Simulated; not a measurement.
# Mg2Sb2S, a composed functional: a self-consistent calculation at fixed positions

Program: an electronic-structure code (development build), plane waves with its own PAW datasets. The cell is a crystal's, with a point defect. It was generated, and needn't be a real material.

## Input

Lengths are in Å, energies in eV and positions fractional. Keys for the starting density, mixing and convergence are left out.

```yaml
crystal:
  lattice:
    - [2.370208, 3.951096, 0.030924]
    - [-2.295803, 3.908138, 0.04662]
    - [-0.024811, 0.070773, 7.545545]
  atoms:
    - { symbol: Mg, position: [0.017048, 0.036528, 0.009923] }
    - { symbol: Sb, position: [0.307932, 0.333845, 0.213127] }
    - { symbol: Sb, position: [0.711054, 0.674549, 0.75365] }
    - { symbol: S, position: [0.345803, 0.30472, 0.609867] }
    - { symbol: Mg, position: [0.626062, 0.724432, 0.346757] }
kpoints:
  mp_grid: { grid: [5, 5, 3], shift: [0.5, 0.0, 0.0] }
magnetization:
  spin_polarized: false
scf:
  occupations: { method: cold, width: 0.0113 }
  lower_state_search: "off"
hamiltonian:
  pseudopotentials: { kind: paw }
  xc: { exchange: r2scan, correlation: pbe }
basis:
  ecutwfc: 500
```

## Result

- Free energy: -17756.0568 eV per cell, -3551.2114 eV per atom (its zero depends on the PAW datasets)
- Energy extrapolated to zero smearing: -17756.0569 eV per cell
- Valence electrons: 56
- k-points at the start of the run: 38
- Spin: not polarised

Electrons near each atom are the smooth valence density's integral over a sphere (radii in Å: Mg 1.40, Sb 1.40, S 1.32). The spheres may overlap, only waves up to 11 Å⁻¹ are summed, and the values aren't ionic charges.

| Atom | Electrons |
|---|---|
| Mg 1 | 8.70 |
| Sb 2 | 13.22 |
| Sb 3 | 12.91 |
| S 4 | 5.14 |
| Mg 5 | 8.81 |

Long-wave Fourier components of the smooth valence density, as its integral over the cell times exp(-iG·r), in electrons:

| h k l | d, Å | Re | Im |
|---|---|---|---|
| 0 0 1 | 7.544 | 3.30 | -4.45 |
| 1 0 0 | 4.045 | -6.42 | 1.89 |
| 0 1 0 | 3.979 | -5.28 | 2.54 |
| 1 1 0 | 3.929 | -14.3 | -4.48 |
| 0 0 2 | 3.772 | -14.2 | -1.53 |
| 1 0 1 | 3.571 | -1.85 | 0.09 |
| 1 0 -1 | 3.559 | 23.9 | -7.42 |
| 0 1 1 | 3.542 | -1.91 | -5.13 |
| 1 1 1 | 3.512 | 16.7 | 1.34 |
| 0 1 -1 | 3.497 | 16.8 | -5.45 |
| 1 1 -1 | 3.457 | 2.15 | -0.09 |
| 1 0 2 | 2.764 | 2.49 | -6.62 |
| 0 1 2 | 2.759 | 2.16 | -4.58 |
| 1 0 -2 | 2.753 | 23.0 | -0.92 |

This state isn't known to be the ground state.
